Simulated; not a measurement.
# Ag3BO3, r2SCAN: a self-consistent calculation at fixed positions

Program: an electronic-structure code (development build), plane waves with its own PAW datasets. The cell is strained, with displaced atoms. It was generated, and needn't be a real material.

## Input

Lengths are in Å, energies in eV and positions fractional. Keys for the starting density, mixing and convergence are left out.

```yaml
crystal:
  lattice:
    - [5.229119, 2.907767, 0.985803]
    - [-5.221606, 2.769192, 1.30334]
    - [-0.116254, -5.671731, 1.131352]
  atoms:
    - { symbol: Ag, position: [0.460586, 0.474477, 0.967279] }
    - { symbol: Ag, position: [0.006701, 0.503907, 0.478454] }
    - { symbol: Ag, position: [0.507877, 0.006259, 0.506306] }
    - { symbol: B, position: [0.983489, 0.003634, 0.992803] }
    - { symbol: O, position: [0.860895, 0.1325, 0.994407] }
    - { symbol: O, position: [0.007953, 0.868006, 0.151371] }
    - { symbol: O, position: [0.128291, 0.014516, 0.845239] }
kpoints:
  mp_grid: { grid: [6, 6, 6], shift: [0.0, 0.0, 0.5] }
magnetization:
  spin_polarized: false
scf:
  occupations: { method: fermi_dirac }
  lower_state_search: "off"
hamiltonian:
  pseudopotentials: { kind: paw }
  xc: r2scan
basis:
  ecutwfc: 500
```

## Result

- Free energy: -24672.3917 eV per cell, -3524.6274 eV per atom (its zero depends on the PAW datasets)
- Energy extrapolated to zero smearing: -24672.3841 eV per cell
- Valence electrons: 78
- k-points at the start of the run: 108
- Spin: not polarised

Electrons near each atom are the smooth valence density's integral over a sphere (radii in Å: Ag 1.40, B 1.15, O 0.95). The spheres may overlap, only waves up to 11 Å⁻¹ are summed, and the values aren't ionic charges.

| Atom | Electrons |
|---|---|
| Ag 1 | 18.08 |
| Ag 2 | 17.91 |
| Ag 3 | 18.02 |
| B 4 | 4.91 |
| O 5 | 5.93 |
| O 6 | 5.77 |
| O 7 | 5.77 |

Long-wave Fourier components of the smooth valence density, as its integral over the cell times exp(-iG·r), in electrons:

| h k l | d, Å | Re | Im |
|---|---|---|---|
| 1 -1 0 | 5.216 | -7.33 | -0.28 |
| 1 0 -1 | 5.042 | -7.94 | 5.10 |
| 0 1 -1 | 4.926 | -9.23 | -5.53 |
| 0 1 0 | 3.244 | -0.82 | -2.79 |
| 0 0 1 | 3.165 | -2.07 | 1.69 |
| 1 0 0 | 3.140 | -0.58 | -3.01 |
| 2 -1 -1 | 3.002 | -14.5 | -3.74 |
| 1 -2 1 | 2.929 | -14.7 | -1.52 |
| 1 1 -2 | 2.836 | -14.2 | 4.61 |
| 1 -1 -1 | 2.791 | 40.1 | -2.47 |
| 1 1 -1 | 2.669 | 37.4 | -0.35 |
| 1 -1 1 | 2.628 | 36.7 | 5.33 |
| 2 -2 0 | 2.608 | 30.5 | -7.55 |
| 2 0 -2 | 2.521 | 28.1 | 6.34 |

This state isn't known to be the ground state.
